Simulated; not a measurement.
# Pb4O4H2I2SnHg2, r2SCAN: a self-consistent calculation at fixed positions

Program: an electronic-structure code (development build), plane waves with its own PAW datasets. The cell is a stack of two films. It was generated, and needn't be a real material.

## Input

Lengths are in Å, energies in eV and positions fractional. Keys for the starting density, mixing and convergence are left out.

```yaml
crystal:
  lattice:
    - [6.422855, -0.045207, 0.018179]
    - [-0.543079, -3.789928, -0.031201]
    - [0.03722, 0.101559, 12.917975]
  atoms:
    - { symbol: Pb, position: [0.627398, 0.223024, 0.330062] }
    - { symbol: Pb, position: [0.076896, 0.959991, 0.388338] }
    - { symbol: Pb, position: [0.867958, 0.380149, 0.610248] }
    - { symbol: Pb, position: [0.841398, 0.833665, 0.094252] }
    - { symbol: O, position: [0.913594, 0.36815, 0.438536] }
    - { symbol: O, position: [0.803289, 0.818425, 0.274674] }
    - { symbol: O, position: [0.661725, 0.269114, 0.119591] }
    - { symbol: O, position: [0.025579, 0.9117, 0.596254] }
    - { symbol: H, position: [0.545989, 0.2057, 0.087509] }
    - { symbol: H, position: [0.152517, 0.995682, 0.637351] }
    - { symbol: I, position: [0.468796, 0.128441, 0.544989] }
    - { symbol: I, position: [0.258626, 0.046376, 0.161814] }
    - { symbol: Sn, position: [0.871496, 0.540733, 0.873478] }
    - { symbol: Hg, position: [0.150304, 0.041978, 0.952324] }
    - { symbol: Hg, position: [0.619639, 0.085939, 0.791376] }
kpoints:
  mp_grid: { grid: [3, 5, 2], shift: [0.0, 0.0, 0.0] }
magnetization:
  spin_polarized: false
scf:
  occupations: { method: fermi_dirac }
  lower_state_search: "off"
hamiltonian:
  pseudopotentials: { kind: paw }
  xc: r2scan
basis:
  ecutwfc: 500
```

## Result

- Free energy: -98733.5058 eV per cell, -6582.2337 eV per atom (its zero depends on the PAW datasets)
- Energy extrapolated to zero smearing: -98733.4565 eV per cell
- Valence electrons: 170
- k-points at the start of the run: 16
- Spin: not polarised

Electrons near each atom are the smooth valence density's integral over a sphere (radii in Å: Pb 1.40, O 0.95, H 0.66, I 1.40, Sn 1.40, Hg 1.40). The spheres may overlap, only waves up to 11 Å⁻¹ are summed, and the values aren't ionic charges.

| Atom | Electrons |
|---|---|
| Pb 1 | 12.05 |
| Pb 2 | 12.08 |
| Pb 3 | 12.20 |
| Pb 4 | 12.14 |
| O 5 | 5.74 |
| O 6 | 5.69 |
| O 7 | 6.02 |
| O 8 | 5.92 |
| H 9 | 1.43 |
| H 10 | 1.00 |
| I 11 | 15.26 |
| I 12 | 15.27 |
| Sn 13 | 12.40 |
| Hg 14 | 18.74 |
| Hg 15 | 18.72 |

Long-wave Fourier components of the smooth valence density, as its integral over the cell times exp(-iG·r), in electrons:

| h k l | d, Å | Re | Im |
|---|---|---|---|
| 0 0 1 | 12.917 | 3.25 | -3.08 |
| 0 0 2 | 6.458 | 8.50 | 2.03 |
| 1 0 0 | 6.364 | 16.0 | 22.1 |
| 1 0 1 | 5.717 | -2.13 | -8.97 |
| 1 0 -1 | 5.701 | 18.9 | -3.84 |
| 1 0 2 | 4.541 | 13.5 | -12.2 |
| 1 0 -2 | 4.525 | 24.0 | -26.7 |
| 0 0 3 | 4.306 | -13.8 | 8.44 |
| 0 1 0 | 3.793 | 48.7 | -28.2 |
| 0 1 -1 | 3.655 | 2.27 | 21.6 |
| 0 1 1 | 3.624 | 14.0 | 3.69 |
| 1 0 3 | 3.572 | 30.2 | 6.26 |
| 1 0 -3 | 3.560 | 5.78 | -10.4 |
| 1 -1 0 | 3.471 | -11.3 | -51.7 |

This state isn't known to be the ground state.
